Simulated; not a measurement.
# Cr2Rb4F12, PBE: a self-consistent calculation at fixed positions

Program: an electronic-structure code (development build), plane waves with its own PAW datasets. The cell is strained, with displaced atoms. It was generated, and needn't be a real material.

## Input

Lengths are in Å, energies in eV and positions fractional. Keys for the starting density, mixing and convergence are left out.

```yaml
crystal:
  lattice:
    - [-4.3374, 8.448523, 4.162851]
    - [4.240249, -0.035403, 4.136505]
    - [4.147461, 4.100599, 0.057385]
  atoms:
    - { symbol: Cr, position: [0.014618, 0.981874, 0.004616] }
    - { symbol: Cr, position: [0.495113, 0.501504, 0.982566] }
    - { symbol: Rb, position: [0.111295, 0.35376, 0.269735] }
    - { symbol: Rb, position: [0.622038, 0.870693, 0.249256] }
    - { symbol: Rb, position: [0.359769, 0.098257, 0.787251] }
    - { symbol: Rb, position: [0.866341, 0.620798, 0.76857] }
    - { symbol: F, position: [0.411914, 0.626555, 0.182073] }
    - { symbol: F, position: [0.898543, 0.095773, 0.174205] }
    - { symbol: F, position: [0.10405, 0.869232, 0.226966] }
    - { symbol: F, position: [0.608912, 0.406413, 0.210571] }
    - { symbol: F, position: [0.104191, 0.902599, 0.812063] }
    - { symbol: F, position: [0.615623, 0.393403, 0.779733] }
    - { symbol: F, position: [0.383461, 0.60824, 0.836901] }
    - { symbol: F, position: [0.902667, 0.104947, 0.805885] }
    - { symbol: F, position: [0.094168, 0.30177, 0.830599] }
    - { symbol: F, position: [0.600478, 0.78965, 0.797846] }
    - { symbol: F, position: [0.407517, 0.227326, 0.182219] }
    - { symbol: F, position: [0.893289, 0.704067, 0.214163] }
kpoints:
  mp_grid: { grid: [2, 4, 4], shift: [0.5, 0.5, 0.5] }
magnetization:
  spin_polarized: false
scf:
  occupations: { method: gaussian, width: 0.097 }
  lower_state_search: "off"
hamiltonian:
  pseudopotentials: { kind: paw }
  xc: pbe
basis:
  ecutwfc: 420
```

## Result

- Free energy: -29530.4245 eV per cell, -1640.5791 eV per atom (its zero depends on the PAW datasets)
- Energy extrapolated to zero smearing: -29530.3091 eV per cell
- Valence electrons: 148
- k-points at the start of the run: 16
- Spin: not polarised

Electrons near each atom are the smooth valence density's integral over a sphere (radii in Å: Cr 1.40, Rb 1.40, F 0.96). The spheres may overlap, only waves up to 11 Å⁻¹ are summed, and the values aren't ionic charges.

| Atom | Electrons |
|---|---|
| Cr 1 | 18.98 |
| Cr 2 | 18.99 |
| Rb 3 | 7.47 |
| Rb 4 | 7.47 |
| Rb 5 | 7.47 |
| Rb 6 | 7.47 |
| F 7 | 6.81 |
| F 8 | 6.82 |
| F 9 | 6.83 |
| F 10 | 6.73 |
| F 11 | 6.99 |
| F 12 | 6.74 |
| F 13 | 6.92 |
| F 14 | 6.79 |
| F 15 | 6.83 |
| F 16 | 6.86 |
| F 17 | 7.04 |
| F 18 | 6.83 |

Long-wave Fourier components of the smooth valence density, as the integral over the cell of the density times exp(-iG·r), in electrons:

| h k l | d, Å | Re | Im |
|---|---|---|---|
| 1 0 0 | 9.751 | 0.99 | -0.10 |
| 0 1 1 | 5.045 | 2.24 | 0.47 |
| 0 1 0 | 4.984 | -0.38 | 3.45 |
| 1 0 1 | 4.954 | -0.46 | -4.34 |
| 2 0 0 | 4.875 | 43.6 | -2.20 |
| 1 -1 0 | 4.854 | 43.9 | -1.55 |
| 1 1 1 | 4.802 | 47.2 | -0.08 |
| 0 0 1 | 4.714 | 50.3 | -0.05 |
| 1 -1 -1 | 4.216 | 27.8 | 2.02 |
| 2 0 1 | 4.169 | 26.6 | 0.98 |
| 1 1 0 | 4.114 | 29.8 | -3.95 |
| 2 -1 0 | 3.902 | 1.11 | -1.76 |
| 2 1 1 | 3.822 | 0.26 | -1.54 |
| 1 0 -1 | 3.772 | -1.48 | -2.57 |

This state isn't known to be the ground state. Spin polarisation was switched off, and a magnetic state may lie much lower.
